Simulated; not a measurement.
# MoC, r2SCAN: a self-consistent calculation at fixed positions

Program: an electronic-structure code (development build), plane waves with its own PAW datasets. The cell is a known structure type with other elements put in, at an estimated volume. It was generated, and needn't be a real material.

## Input

Lengths are in Å, energies in eV and positions fractional. Keys for the starting density, mixing and convergence are left out.

```yaml
crystal:
  lattice:
    - [2.89212815, 0.0, 0.0]
    - [-1.44606408, 2.50465975, 0.0]
    - [0.0, 0.0, 2.82465141]
  atoms:
    - { symbol: Mo, position: [0.0, 0.0, 0.0] }
    - { symbol: C, position: [0.6667, 0.3333, 0.5] }
kpoints:
  mp_grid: { grid: [7, 7, 6], shift: [0.0, 0.0, 0.5] }
magnetization:
  spin_polarized: false
scf:
  occupations: { method: fermi_dirac, width: 0.04 }
  lower_state_search: "off"
hamiltonian:
  pseudopotentials: { kind: paw }
  xc: r2scan
basis:
  ecutwfc: 500
```

## Result

- Free energy: -5219.5921 eV per cell, -2609.7961 eV per atom (its zero depends on the PAW datasets)
- Energy extrapolated to zero smearing: -5219.5913 eV per cell
- Valence electrons: 18
- k-points at the start of the run: 48
- Spin: not polarised

Electrons near each atom are the smooth valence density's integral over a sphere (radii in Å: Mo 1.40, C 1.06). The spheres may overlap, only waves up to 11 Å⁻¹ are summed, and the values aren't ionic charges.

| Atom | Electrons |
|---|---|
| Mo 1 | 13.22 |
| C 2 | 4.04 |

Long-wave Fourier components of the smooth valence density, as its integral over the cell times exp(-iG·r), in electrons:

| h k l | d, Å | Re | Im |
|---|---|---|---|
| 0 0 1 | 2.825 | 4.97 | 0.00 |
| 0 1 0 | 2.505 | 5.24 | -1.62 |
| 1 0 0 | 2.505 | 5.24 | 1.62 |
| 1 -1 0 | 2.505 | 5.24 | -1.62 |
| 0 1 1 | 1.874 | 4.29 | 0.89 |
| 0 1 -1 | 1.874 | 4.29 | 0.89 |
| 1 0 1 | 1.874 | 4.29 | -0.89 |
| 1 0 -1 | 1.874 | 4.29 | -0.89 |
| 1 -1 1 | 1.874 | 4.29 | 0.89 |
| 1 -1 -1 | 1.874 | 4.29 | 0.89 |
| 1 1 0 | 1.446 | 2.35 | 0.00 |
| 1 -2 0 | 1.446 | 2.35 | 0.00 |
| 2 -1 0 | 1.446 | 2.35 | 0.00 |
| 0 0 2 | 1.412 | 2.17 | 0.00 |

This state isn't known to be the ground state.
